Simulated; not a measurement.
# SnC, CAM-B3LYP: a self-consistent calculation at fixed positions

Program: an electronic-structure code (development build), plane waves with its own PAW datasets. The cell is a known structure type with other elements put in, at an estimated volume. It was generated, and needn't be a real material.

## Input

Lengths are in Å, energies in eV and positions fractional. Keys for the starting density, mixing and convergence are left out.

```yaml
crystal:
  lattice:
    - [3.825198, 0.0, 0.0]
    - [0.0, 3.825198, 0.0]
    - [0.0, 0.0, 3.825198]
  atoms:
    - { symbol: Sn, position: [0.0, 0.0, 0.0] }
    - { symbol: C, position: [0.5, 0.5, 0.5] }
kpoints:
  mp_grid: { grid: [3, 3, 3], shift: [0, 0, 0] }
magnetization:
  spin_polarized: false
scf:
  occupations: { method: fermi_dirac }
hamiltonian:
  pseudopotentials: { kind: paw }
  xc: cam_b3lyp
basis:
  ecutwfc: 420
```

## Result

The hybrid ran on the mesh above. Its free energy and density were then corrected to a 5×5×5 mesh, by adding the change that a BLYP run showed between the two meshes.

- Free energy: -6289.1462 eV per cell, -3144.5731 eV per atom (its zero depends on the PAW datasets)
- Valence electrons: 18
- k-points at the start of the run: 4
- Spin: not polarised

Electrons near each atom are the smooth valence density's integral over a sphere (radii in Å: Sn 1.40, C 1.06). The spheres may overlap, only waves up to 11 Å⁻¹ are summed, and the values aren't ionic charges.

| Atom | Electrons |
|---|---|
| Sn 1 | 11.84 |
| C 2 | 2.94 |

Long-wave Fourier components of the smooth valence density, as its integral over the cell times exp(-iG·r), in electrons:

| h k l | d, Å | Re | Im |
|---|---|---|---|
| 0 0 1 | 3.825 | 6.82 | 0.00 |
| 0 1 0 | 3.825 | 6.82 | 0.00 |
| 1 0 0 | 3.825 | 6.82 | 0.00 |
| 0 1 1 | 2.705 | 9.20 | 0.00 |
| 0 1 -1 | 2.705 | 9.20 | 0.00 |
| 1 0 1 | 2.705 | 9.20 | 0.00 |
| 1 0 -1 | 2.705 | 9.20 | 0.00 |
| 1 1 0 | 2.705 | 9.20 | 0.00 |
| 1 -1 0 | 2.705 | 9.20 | 0.00 |
| 1 1 1 | 2.208 | 4.76 | 0.00 |
| 1 1 -1 | 2.208 | 4.76 | 0.00 |
| 1 -1 1 | 2.208 | 4.76 | 0.00 |
| 1 -1 -1 | 2.208 | 4.76 | 0.00 |
| 0 0 2 | 1.913 | 5.86 | 0.00 |

This state isn't known to be the ground state.
